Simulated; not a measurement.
# Bi4Zr4Br4, PBE: a self-consistent calculation at fixed positions

Program: an electronic-structure code (development build), plane waves with its own PAW datasets. The cell is a known structure type with other elements put in, at an estimated volume. It was generated, and needn't be a real material.

## Input

Lengths are in Å, energies in eV and positions fractional. Keys for the starting density, mixing and convergence are left out.

```yaml
crystal:
  lattice:
    - [7.948718, 0.0, 0.0]
    - [0.0, 9.613787, 0.0]
    - [0.0, 0.0, 3.974359]
  atoms:
    - { symbol: Bi, position: [0.138, 0.135, 0.25] }
    - { symbol: Bi, position: [0.862, 0.865, 0.75] }
    - { symbol: Bi, position: [0.638, 0.365, 0.25] }
    - { symbol: Bi, position: [0.362, 0.635, 0.75] }
    - { symbol: Zr, position: [0.8, 0.04, 0.25] }
    - { symbol: Zr, position: [0.2, 0.96, 0.75] }
    - { symbol: Zr, position: [0.3, 0.46, 0.25] }
    - { symbol: Zr, position: [0.7, 0.54, 0.75] }
    - { symbol: Br, position: [0.48, 0.82, 0.25] }
    - { symbol: Br, position: [0.52, 0.18, 0.75] }
    - { symbol: Br, position: [0.98, 0.68, 0.25] }
    - { symbol: Br, position: [0.02, 0.32, 0.75] }
kpoints:
  mp_grid: { grid: [3, 2, 5], shift: [0.0, 0.5, 0.5] }
magnetization:
  spin_polarized: false
scf:
  occupations: { method: fermi_dirac, width: 0.0986 }
  lower_state_search: "off"
hamiltonian:
  pseudopotentials: { kind: paw }
  xc: pbe
basis:
  ecutwfc: 420
```

## Result

- Free energy: -77448.5431 eV per cell, -6454.0453 eV per atom (its zero depends on the PAW datasets)
- Energy extrapolated to zero smearing: -77448.4384 eV per cell
- Valence electrons: 136
- k-points at the start of the run: 6
- Spin: not polarised

Electrons near each atom are the smooth valence density's integral over a sphere (radii in Å: Bi 1.40, Zr 1.40, Br 1.40). The spheres may overlap, only waves up to 11 Å⁻¹ are summed, and the values aren't ionic charges.

| Atom | Electrons |
|---|---|
| Bi 1 | 13.26 |
| Bi 2 | 13.26 |
| Bi 3 | 13.26 |
| Bi 4 | 13.26 |
| Zr 5 | 10.13 |
| Zr 6 | 10.13 |
| Zr 7 | 10.13 |
| Zr 8 | 10.13 |
| Br 9 | 6.13 |
| Br 10 | 6.13 |
| Br 11 | 6.13 |
| Br 12 | 6.13 |

Long-wave Fourier components of the smooth valence density, as its integral over the cell times exp(-iG·r), in electrons:

| h k l | d, Å | Re | Im |
|---|---|---|---|
| 1 1 0 | 6.126 | 23.9 | 0.00 |
| 1 -1 0 | 6.126 | 23.9 | 0.00 |
| 0 2 0 | 4.807 | 12.7 | 0.00 |
| 1 2 0 | 4.113 | -15.7 | 0.00 |
| 1 -2 0 | 4.113 | 15.7 | 0.00 |
| 2 0 0 | 3.974 | -15.0 | 0.00 |
| 0 1 1 | 3.673 | -21.8 | 0.00 |
| 0 1 -1 | 3.673 | 21.8 | 0.00 |
| 2 1 0 | 3.673 | -27.5 | 0.00 |
| 2 -1 0 | 3.673 | 27.5 | 0.00 |
| 1 1 1 | 3.334 | 5.65 | 0.00 |
| 1 1 -1 | 3.334 | -5.65 | 0.00 |
| 1 -1 1 | 3.334 | 5.65 | 0.00 |
| 1 -1 -1 | 3.334 | -5.65 | 0.00 |

This state isn't known to be the ground state.
